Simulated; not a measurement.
# Al2C2Mg, a composed functional: a self-consistent calculation at fixed positions

Program: an electronic-structure code (development build), plane waves with its own PAW datasets. The cell is strained, with displaced atoms. It was generated, and needn't be a real material.

## Input

Lengths are in Å, energies in eV and positions fractional. Keys for the starting density, mixing and convergence are left out.

```yaml
crystal:
  lattice:
    - [3.25004, 0.009085, -0.0555]
    - [-1.617152, 2.750936, 0.002804]
    - [-0.095601, -0.049619, 5.874243]
  atoms:
    - { symbol: Al, position: [0.337976, 0.646849, 0.381984] }
    - { symbol: Al, position: [0.646838, 0.327154, 0.604974] }
    - { symbol: C, position: [0.37127, 0.672087, 0.736226] }
    - { symbol: C, position: [0.673817, 0.334449, 0.269286] }
    - { symbol: Mg, position: [0.985749, 0.979457, 0.002959] }
kpoints:
  mp_grid: { grid: [4, 4, 2], shift: [0, 0, 0] }
magnetization:
  spin_polarized: false
scf:
  occupations: { method: fermi_dirac }
hamiltonian:
  pseudopotentials: { kind: paw }
  xc:
    exchange: pbe
    correlation: pbe
    exx: { coeff: 0.337, omega: 0.195 }
basis:
  ecutwfc: 420
```

## Result

The hybrid ran on the mesh above. Its free energy and density were then corrected to a 6×6×3 mesh, by adding the change that a PBE run showed between the two meshes.

- Free energy: -3501.0251 eV per cell, -700.2050 eV per atom (its zero depends on the PAW datasets)
- Valence electrons: 24
- k-points at the start of the run: 20
- Spin: not polarised

Electrons near each atom are the smooth valence density's integral over a sphere (radii in Å: Al 1.40, C 1.06, Mg 1.40). The spheres may overlap, only waves up to 11 Å⁻¹ are summed, and the values aren't ionic charges.

| Atom | Electrons |
|---|---|
| Al 1 | 3.57 |
| Al 2 | 3.58 |
| C 3 | 4.03 |
| C 4 | 4.12 |
| Mg 5 | 9.14 |

Long-wave Fourier components of the smooth valence density, as its integral over the cell times exp(-iG·r), in electrons:

| h k l | d, Å | Re | Im |
|---|---|---|---|
| 0 0 1 | 5.871 | 5.09 | -0.24 |
| 0 0 2 | 2.936 | 2.27 | -0.08 |
| 1 0 0 | 2.805 | 3.65 | 1.03 |
| 1 -1 0 | 2.792 | 4.60 | -0.03 |
| 0 1 0 | 2.755 | 4.13 | 0.89 |
| 1 0 -1 | 2.569 | 3.95 | 1.10 |
| 1 -1 -1 | 2.541 | 10.4 | -0.56 |
| 0 1 -1 | 2.511 | 10.2 | 0.93 |
| 1 -1 1 | 2.502 | 3.46 | 0.11 |
| 1 0 1 | 2.495 | 9.94 | -0.10 |
| 0 1 1 | 2.478 | 3.61 | 0.90 |
| 1 0 -2 | 2.067 | 7.90 | 0.51 |
| 1 -1 -2 | 2.043 | 6.17 | 0.01 |
| 0 1 -2 | 2.027 | 6.24 | 1.01 |

This state isn't known to be the ground state.
